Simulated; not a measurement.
# Tl2S4Sc2Au2FeIn, PBE: a self-consistent calculation at fixed positions

Program: an electronic-structure code (development build), plane waves with its own PAW datasets. The cell is a stack of two films. It was generated, and needn't be a real material.

## Input

Lengths are in Å, energies in eV and positions fractional. Keys for the starting density, mixing and convergence are left out.

```yaml
crystal:
  lattice:
    - [3.973213, -0.026366, -0.101851]
    - [-2.00944, 3.479023, 0.123609]
    - [-0.433313, 0.357059, 16.269167]
  atoms:
    - { symbol: Tl, position: [0.842876, 0.979421, 0.299841] }
    - { symbol: Tl, position: [0.542206, 0.324281, 0.661712] }
    - { symbol: S, position: [0.237226, 0.679282, 0.182197] }
    - { symbol: S, position: [0.852704, 0.017244, 0.535191] }
    - { symbol: Sc, position: [0.881256, 0.008507, 0.131446] }
    - { symbol: Sc, position: [0.580973, 0.374837, 0.488516] }
    - { symbol: S, position: [0.571587, 0.362768, 0.058561] }
    - { symbol: S, position: [0.253166, 0.711647, 0.425357] }
    - { symbol: Au, position: [0.915309, 0.181726, 0.750874] }
    - { symbol: Au, position: [0.239428, 0.745409, 0.87238] }
    - { symbol: Fe, position: [0.98171, 0.151664, 0.928546] }
    - { symbol: In, position: [0.628019, 0.450073, 0.807095] }
kpoints:
  mp_grid: { grid: [5, 5, 2], shift: [0.0, 0.5, 0.5] }
magnetization:
  spin_polarized: false
scf:
  occupations: { method: fermi_dirac }
  lower_state_search: "off"
hamiltonian:
  pseudopotentials: { kind: paw }
  xc: pbe
basis:
  ecutwfc: 420
```

## Result

- Free energy: -67141.7922 eV per cell, -5595.1494 eV per atom (its zero depends on the PAW datasets)
- Energy extrapolated to zero smearing: -67141.6298 eV per cell
- Valence electrons: 139
- k-points at the start of the run: 25
- Spin: not polarised

Electrons near each atom are the smooth valence density's integral over a sphere (radii in Å: Tl 1.40, S 1.32, Sc 1.40, Au 1.40, Fe 1.40, In 1.40). The spheres may overlap, only waves up to 11 Å⁻¹ are summed, and the values aren't ionic charges.

| Atom | Electrons |
|---|---|
| Tl 1 | 11.30 |
| Tl 2 | 11.82 |
| S 3 | 5.55 |
| S 4 | 5.55 |
| Sc 5 | 9.87 |
| Sc 6 | 10.04 |
| S 7 | 5.32 |
| S 8 | 5.46 |
| Au 9 | 18.65 |
| Au 10 | 18.42 |
| Fe 11 | 15.67 |
| In 12 | 12.63 |

Long-wave Fourier components of the smooth valence density, as its integral over the cell times exp(-iG·r), in electrons:

| h k l | d, Å | Re | Im |
|---|---|---|---|
| 0 0 1 | 16.242 | 14.7 | 32.1 |
| 0 0 2 | 8.121 | -14.8 | 19.7 |
| 0 0 3 | 5.414 | -22.4 | -1.40 |
| 0 0 4 | 4.061 | -3.31 | 5.07 |
| 0 1 0 | 3.463 | 9.38 | -19.6 |
| 1 -1 0 | 3.461 | 4.97 | 13.9 |
| 1 -1 -1 | 3.432 | -7.71 | 20.9 |
| 1 0 0 | 3.427 | 13.4 | 15.3 |
| 0 1 1 | 3.417 | 26.3 | -7.74 |
| 1 0 -1 | 3.369 | 17.1 | -7.55 |
| 0 1 -1 | 3.358 | -11.2 | 14.8 |
| 1 -1 1 | 3.340 | 2.04 | 5.46 |
| 1 0 1 | 3.337 | 17.3 | -9.32 |
| 1 -1 -2 | 3.263 | 9.42 | 1.24 |

This state isn't known to be the ground state.
